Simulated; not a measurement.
# SbNiHo, PBE0: a self-consistent calculation at fixed positions

Program: an electronic-structure code (development build), plane waves with its own PAW datasets. The cell is a known structure type with other elements put in, at an estimated volume. It was generated, and needn't be a real material.

## Input

Lengths are in Å, energies in eV and positions fractional. Keys for the starting density, mixing and convergence are left out.

```yaml
crystal:
  lattice:
    - [0.0, 3.27993185, 3.27993185]
    - [3.27993185, 0.0, 3.27993185]
    - [3.27993185, 3.27993185, 0.0]
  atoms:
    - { symbol: Sb, position: [0.25, 0.25, 0.25], spin: 0.0 }
    - { symbol: Ni, position: [0.5, 0.5, 0.5], spin: 2.0 }
    - { symbol: Ho, position: [0.0, 0.0, 0.0], spin: -4.0 }
kpoints:
  mp_grid: { grid: [5, 5, 5], shift: [0, 0, 0] }
magnetization:
  spin_polarized: true
scf:
  occupations: { method: fermi_dirac, width: 0.0638 }
hamiltonian:
  pseudopotentials: { kind: paw }
  xc: pbe0
basis:
  ecutwfc: 420
```

## Result

- Free energy: -23645.0372 eV per cell, -7881.6791 eV per atom (its zero depends on the PAW datasets)
- Energy extrapolated to zero smearing: -23645.0372 eV per cell
- Valence electrons: 54
- k-points at the start of the run: 10
- Spin: collinear
- Total spin moment of the cell: about -4.0 μB

Electrons near each atom are the smooth valence density's integral over a sphere (radii in Å: Sb 1.40, Ni 1.38, Ho 1.40). The spheres may overlap, only waves up to 11 Å⁻¹ are summed, and the values aren't ionic charges. The spin moments are the program's own, from other spheres that don't overlap.

| Atom | Electrons | Spin moment, μB |
|---|---|---|
| Sb 1 | 13.43 | 0.02 |
| Ni 2 | 17.40 | 0.07 |
| Ho 3 | 18.73 | -4.03 |

Long-wave Fourier components of the smooth valence density, as its integral over the cell times exp(-iG·r), in electrons:

| h k l | d, Å | Re | Im |
|---|---|---|---|
| 0 0 1 | 3.787 | 0.24 | -10.5 |
| 0 1 0 | 3.787 | 0.24 | -10.5 |
| 1 0 0 | 3.787 | 0.25 | -10.5 |
| 1 1 1 | 3.787 | 0.24 | 10.5 |
| 0 1 1 | 3.280 | 18.8 | 0.00 |
| 1 0 1 | 3.280 | 18.8 | 0.00 |
| 1 1 0 | 3.280 | 18.8 | 0.00 |
| 0 1 -1 | 2.319 | 29.6 | 0.00 |
| 1 0 -1 | 2.319 | 29.6 | 0.00 |
| 1 1 2 | 2.319 | 29.6 | 0.00 |
| 1 2 1 | 2.319 | 29.6 | 0.00 |
| 1 -1 0 | 2.319 | 29.6 | 0.00 |
| 2 1 1 | 2.319 | 29.6 | 0.00 |
| 0 1 2 | 1.978 | -1.30 | 5.69 |

This state isn't known to be the ground state. A hybrid can settle in a wrong state on a partly filled d or f shell, so these values are doubtful.
